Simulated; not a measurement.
# K2Be2Sb2, r2SCAN: a self-consistent calculation at fixed positions

Program: an electronic-structure code (development build), plane waves with its own PAW datasets. The cell is a known structure type with other elements put in, then strained and with its atoms displaced. It was generated, and needn't be a real material.

## Input

Lengths are in Å, energies in eV and positions fractional. Keys for the starting density, mixing and convergence are left out.

```yaml
crystal:
  lattice:
    - [4.296456, -0.050182, 0.058749]
    - [-2.191687, 3.764252, 0.073919]
    - [0.137613, 0.279386, 10.297386]
  atoms:
    - { symbol: K, position: [0.978473, 0.991693, 0.997319] }
    - { symbol: K, position: [0.009734, 0.039897, 0.502693] }
    - { symbol: Be, position: [0.344171, 0.678637, 0.746104] }
    - { symbol: Be, position: [0.716895, 0.367654, 0.258232] }
    - { symbol: Sb, position: [0.366291, 0.695695, 0.234905] }
    - { symbol: Sb, position: [0.669789, 0.337639, 0.746649] }
kpoints:
  mp_grid: { grid: [5, 5, 2], shift: [0.0, 0.5, 0.5] }
magnetization:
  spin_polarized: false
scf:
  occupations: { method: fermi_dirac, width: 0.0306 }
  lower_state_search: "off"
hamiltonian:
  pseudopotentials: { kind: paw }
  xc: r2scan
basis:
  ecutwfc: 500
```

## Result

- Free energy: -16271.7972 eV per cell, -2711.9662 eV per atom (its zero depends on the PAW datasets)
- Energy extrapolated to zero smearing: -16271.7972 eV per cell
- Valence electrons: 52
- k-points at the start of the run: 25
- Spin: not polarised

Electrons near each atom are the smooth valence density's integral over a sphere (radii in Å: K 1.40, Be 1.31, Sb 1.40). The spheres may overlap, only waves up to 11 Å⁻¹ are summed, and the values aren't ionic charges.

| Atom | Electrons |
|---|---|
| K 1 | 7.86 |
| K 2 | 7.85 |
| Be 3 | 1.65 |
| Be 4 | 1.64 |
| Sb 5 | 13.26 |
| Sb 6 | 13.27 |

Long-wave Fourier components of the smooth valence density, as the integral over the cell of the density times exp(-iG·r), in electrons:

| h k l | d, Å | Re | Im |
|---|---|---|---|
| 0 0 1 | 10.283 | 0.92 | 0.33 |
| 0 0 2 | 5.141 | -13.0 | -2.78 |
| 1 -1 0 | 3.763 | 0.67 | 1.76 |
| 0 1 0 | 3.734 | 1.81 | -0.09 |
| 1 0 0 | 3.684 | -0.82 | 1.92 |
| 0 1 1 | 3.574 | 17.1 | 1.27 |
| 1 -1 -1 | 3.537 | -16.7 | 0.36 |
| 1 -1 1 | 3.530 | 16.2 | 0.51 |
| 1 0 1 | 3.526 | -15.6 | 1.98 |
| 0 1 -1 | 3.449 | -16.7 | 4.31 |
| 0 0 3 | 3.428 | -1.96 | 0.19 |
| 1 0 -1 | 3.413 | 14.2 | -1.53 |
| 0 1 2 | 3.104 | 20.0 | -1.01 |
| 1 0 2 | 3.070 | 19.9 | 0.34 |

This state isn't known to be the ground state.
